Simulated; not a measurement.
# Cs2Gd2Hg2Se6, LDA +U: a self-consistent calculation at fixed positions

Program: an electronic-structure code (development build), plane waves with its own PAW datasets. The cell is strained, with displaced atoms. It was generated, and needn't be a real material.

## Input

Lengths are in Å, energies in eV and positions fractional. Keys for the starting density, mixing and convergence are left out.

```yaml
crystal:
  lattice:
    - [4.323448, -0.118918, 0.068763]
    - [2.382482, -7.950791, 0.031281]
    - [-0.178713, -0.004341, -11.359868]
  atoms:
    - { symbol: Cs, position: [0.763711, 0.532522, 0.763761] }
    - { symbol: Cs, position: [0.305301, 0.452072, 0.233557] }
    - { symbol: Gd, position: [0.986437, 0.998628, 0.992911] }
    - { symbol: Gd, position: [0.986408, 0.965693, 0.484646] }
    - { symbol: Hg, position: [0.514886, 0.098855, 0.734325] }
    - { symbol: Hg, position: [0.6129, 0.887379, 0.254105] }
    - { symbol: Se, position: [0.349466, 0.320714, 0.962518] }
    - { symbol: Se, position: [0.624363, 0.762082, 0.437227] }
    - { symbol: Se, position: [0.660478, 0.723284, 0.040291] }
    - { symbol: Se, position: [0.318743, 0.24819, 0.556647] }
    - { symbol: Se, position: [0.058119, 0.882281, 0.753971] }
    - { symbol: Se, position: [0.878462, 0.133341, 0.254477] }
kpoints:
  mp_grid: { grid: [5, 3, 2], shift: [0.0, 0.0, 0.5] }
magnetization:
  spin_polarized: false
scf:
  occupations: { method: fermi_dirac }
hamiltonian:
  pseudopotentials: { kind: paw }
  xc: lda
  hubbard:
    projectors: all-electron-ortho-atomic
    sites: [{ species: Gd, l: f, u_eff: 2.89 }]
basis:
  ecutwfc: 420
```

## Result

- Free energy: -88602.2309 eV per cell, -7383.5192 eV per atom (its zero depends on the PAW datasets)
- Energy extrapolated to zero smearing: -88602.0784 eV per cell
- Valence electrons: 190
- k-points at the start of the run: 15
- Spin: not polarised

Electrons near each atom are the smooth valence density's integral over a sphere (radii in Å: Cs 1.40, Gd 1.40, Hg 1.40, Se 1.40). The spheres may overlap, only waves up to 11 Å⁻¹ are summed, and the values aren't ionic charges.

| Atom | Electrons |
|---|---|
| Cs 1 | 6.68 |
| Cs 2 | 6.70 |
| Gd 3 | 15.71 |
| Gd 4 | 15.84 |
| Hg 5 | 18.72 |
| Hg 6 | 18.72 |
| Se 7 | 14.81 |
| Se 8 | 15.27 |
| Se 9 | 14.89 |
| Se 10 | 15.04 |
| Se 11 | 15.08 |
| Se 12 | 15.02 |

Eigenvalues of the Hubbard occupation matrices (for one spin):

- Gd 3 4f: 0.00 0.00 0.01 0.80 0.98 0.99 1.00
- Gd 4 4f: 0.01 0.01 0.02 0.77 0.98 0.99 1.00

Long-wave Fourier components of the smooth valence density, as its integral over the cell times exp(-iG·r), in electrons:

| h k l | d, Å | Re | Im |
|---|---|---|---|
| 0 0 1 | 11.356 | 0.46 | -1.78 |
| 0 1 0 | 7.882 | 60.3 | 4.27 |
| 0 1 1 | 6.482 | 3.17 | -0.90 |
| 0 1 -1 | 6.469 | -27.8 | -0.31 |
| 0 0 2 | 5.678 | 0.56 | 3.40 |
| 0 1 2 | 4.612 | -22.8 | 5.35 |
| 0 1 -2 | 4.602 | -3.30 | 1.05 |
| 1 1 0 | 4.224 | -15.2 | 18.9 |
| 1 0 0 | 4.106 | -9.72 | 16.0 |
| 1 1 -1 | 3.999 | 22.3 | 0.89 |
| 0 2 0 | 3.941 | -5.91 | 14.3 |
| 1 1 1 | 3.920 | -9.19 | 3.46 |
| 1 0 -1 | 3.900 | -24.0 | 0.00 |
| 1 0 1 | 3.824 | 26.4 | 4.09 |

This state isn't known to be the ground state.
